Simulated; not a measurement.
# P8Pa6, PBE: a self-consistent calculation at fixed positions

Program: an electronic-structure code (development build), plane waves with its own PAW datasets. The cell matches entry 1539336 of the Crystallography Open Database, at 1.005 times its volume per atom. It carries a charge of +2 e.

## Input

Lengths are in Å, energies in eV and positions fractional. Keys for the starting density, mixing and convergence are left out.

```yaml
crystal:
  lattice:
    - [-4.12864, 4.12864, 4.12864]
    - [4.12864, -4.12864, 4.12864]
    - [4.12864, 4.12864, -4.12864]
  atoms:
    - { symbol: P, position: [0.166, 0.166, 0.166] }
    - { symbol: P, position: [0.834, 0.5, 0.0] }
    - { symbol: P, position: [0.5, 0.0, 0.334] }
    - { symbol: P, position: [0.0, 0.834, 0.5] }
    - { symbol: P, position: [0.334, 0.5, 0.0] }
    - { symbol: P, position: [0.666, 0.666, 0.666] }
    - { symbol: P, position: [0.0, 0.334, 0.5] }
    - { symbol: P, position: [0.5, 0.0, 0.834] }
    - { symbol: Pa, position: [0.25, 0.625, 0.375] }
    - { symbol: Pa, position: [0.375, 0.25, 0.625] }
    - { symbol: Pa, position: [0.75, 0.875, 0.125] }
    - { symbol: Pa, position: [0.125, 0.75, 0.875] }
    - { symbol: Pa, position: [0.625, 0.375, 0.25] }
    - { symbol: Pa, position: [0.875, 0.125, 0.75] }
kpoints:
  mp_grid: { grid: [3, 3, 3], shift: [0.0, 0.0, 0.0] }
magnetization:
  spin_polarized: false
scf:
  occupations: { method: methfessel_paxton, width: 0.0284 }
  lower_state_search: "off"
hamiltonian:
  pseudopotentials: { kind: paw }
  xc: pbe
total_charge: 2
basis:
  ecutwfc: 420
```

## Result

- Free energy: -87979.9931 eV per cell, -6284.2852 eV per atom (its zero depends on the PAW datasets)
- Energy extrapolated to zero smearing: -87979.9928 eV per cell
- Valence electrons: 116
- k-points at the start of the run: 4
- Spin: not polarised

Electrons near each atom are the smooth valence density's integral over a sphere (radii in Å: P 1.39, Pa 1.40). The spheres may overlap, only waves up to 11 Å⁻¹ are summed, and the values aren't ionic charges.

| Atom | Electrons |
|---|---|
| P 1 | 4.70 |
| P 2 | 4.70 |
| P 3 | 4.70 |
| P 4 | 4.70 |
| P 5 | 4.70 |
| P 6 | 4.70 |
| P 7 | 4.70 |
| P 8 | 4.70 |
| Pa 9 | 9.64 |
| Pa 10 | 9.64 |
| Pa 11 | 9.64 |
| Pa 12 | 9.64 |
| Pa 13 | 9.64 |
| Pa 14 | 9.64 |

Long-wave Fourier components of the smooth valence density, as the integral over the cell of the density times exp(-iG·r), in electrons:

| h k l | d, Å | Re | Im |
|---|---|---|---|
| 0 1 1 | 3.371 | 4.49 | 11.9 |
| 0 1 -2 | 3.371 | 4.49 | 11.9 |
| 0 2 -1 | 3.371 | -4.49 | 11.9 |
| 1 0 1 | 3.371 | 4.49 | 11.9 |
| 1 0 -2 | 3.371 | -4.49 | -11.9 |
| 1 1 0 | 3.371 | 4.49 | 11.9 |
| 1 1 -2 | 3.371 | -4.49 | -11.9 |
| 1 -2 0 | 3.371 | 4.49 | 11.9 |
| 1 -2 1 | 3.371 | -4.49 | -11.9 |
| 2 0 -1 | 3.371 | 4.49 | -11.9 |
| 2 -1 0 | 3.371 | -4.49 | 11.9 |
| 2 -1 -1 | 3.371 | -4.49 | 11.9 |
| 0 0 2 | 2.919 | -5.29 | 0.00 |
| 0 2 0 | 2.919 | -5.29 | 0.00 |

This state isn't known to be the ground state.
